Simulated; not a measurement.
# O6Ba2HoRu, a composed functional: a self-consistent calculation at fixed positions

Program: an electronic-structure code (development build), plane waves with its own PAW datasets. The cell is a slab in vacuum. It was generated, and needn't be a real material.

## Input

Lengths are in Å, energies in eV and positions fractional. Keys for the starting density, mixing and convergence are left out.

```yaml
crystal:
  lattice:
    - [5.896213, 0.0, 0.0]
    - [2.958867, 5.151302, 0.0]
    - [0.0, 0.0, 12.146519]
  atoms:
    - { symbol: O, position: [0.465437, 0.466291, 0.241725] }
    - { symbol: O, position: [0.816459, 0.317355, 0.054824] }
    - { symbol: O, position: [0.76405, 0.783752, 0.049069] }
    - { symbol: O, position: [0.47289, 0.927919, 0.23877] }
    - { symbol: O, position: [0.291467, 0.787889, 0.051168] }
    - { symbol: O, position: [0.937847, 0.47419, 0.238008] }
    - { symbol: Ba, position: [0.297803, 0.285798, 0.053097] }
    - { symbol: Ba, position: [0.975403, 0.922586, 0.244587] }
    - { symbol: Ho, position: [0.296188, 0.332487, 0.348423] }
    - { symbol: Ru, position: [0.607693, 0.608325, 0.165018] }
kpoints:
  mp_grid: { grid: [4, 4, 1], shift: [0.5, 0.0, 0.0] }
magnetization:
  spin_polarized: false
scf:
  occupations: { method: fermi_dirac }
  lower_state_search: "off"
hamiltonian:
  pseudopotentials: { kind: paw }
  xc: { exchange: b88, correlation: lyp }
basis:
  ecutwfc: 420
```

## Result

- Free energy: -32585.6397 eV per cell, -3258.5640 eV per atom (its zero depends on the PAW datasets)
- Energy extrapolated to zero smearing: -32585.1890 eV per cell
- Valence electrons: 93
- k-points at the start of the run: 8
- Spin: not polarised

Electrons near each atom are the smooth valence density's integral over a sphere (radii in Å: O 0.95, Ba 1.40, Ho 1.40, Ru 1.40). The spheres may overlap, only waves up to 11 Å⁻¹ are summed, and the values aren't ionic charges.

| Atom | Electrons |
|---|---|
| O 1 | 5.90 |
| O 2 | 5.46 |
| O 3 | 5.43 |
| O 4 | 5.66 |
| O 5 | 5.44 |
| O 6 | 5.68 |
| Ba 7 | 7.32 |
| Ba 8 | 7.36 |
| Ho 9 | 19.19 |
| Ru 10 | 16.06 |

Long-wave Fourier components of the smooth valence density, as its integral over the cell times exp(-iG·r), in electrons:

| h k l | d, Å | Re | Im |
|---|---|---|---|
| 0 0 1 | 12.146 | 23.5 | -65.4 |
| 0 0 2 | 6.073 | -17.5 | -12.3 |
| 0 1 0 | 5.151 | -20.0 | -3.98 |
| 1 1 0 | 5.122 | -10.6 | -1.98 |
| 1 0 0 | 5.113 | -14.9 | -8.45 |
| 0 1 1 | 4.742 | -3.68 | 28.7 |
| 0 1 -1 | 4.742 | 1.26 | -3.49 |
| 1 1 1 | 4.720 | 4.72 | -8.09 |
| 1 1 -1 | 4.720 | 7.31 | -22.6 |
| 1 0 1 | 4.712 | -8.60 | 25.0 |
| 1 0 -1 | 4.712 | 3.37 | 0.79 |
| 0 0 3 | 4.049 | 12.3 | -1.52 |
| 0 1 2 | 3.929 | 26.4 | 0.33 |
| 0 1 -2 | 3.929 | -12.0 | -2.22 |

This state isn't known to be the ground state.
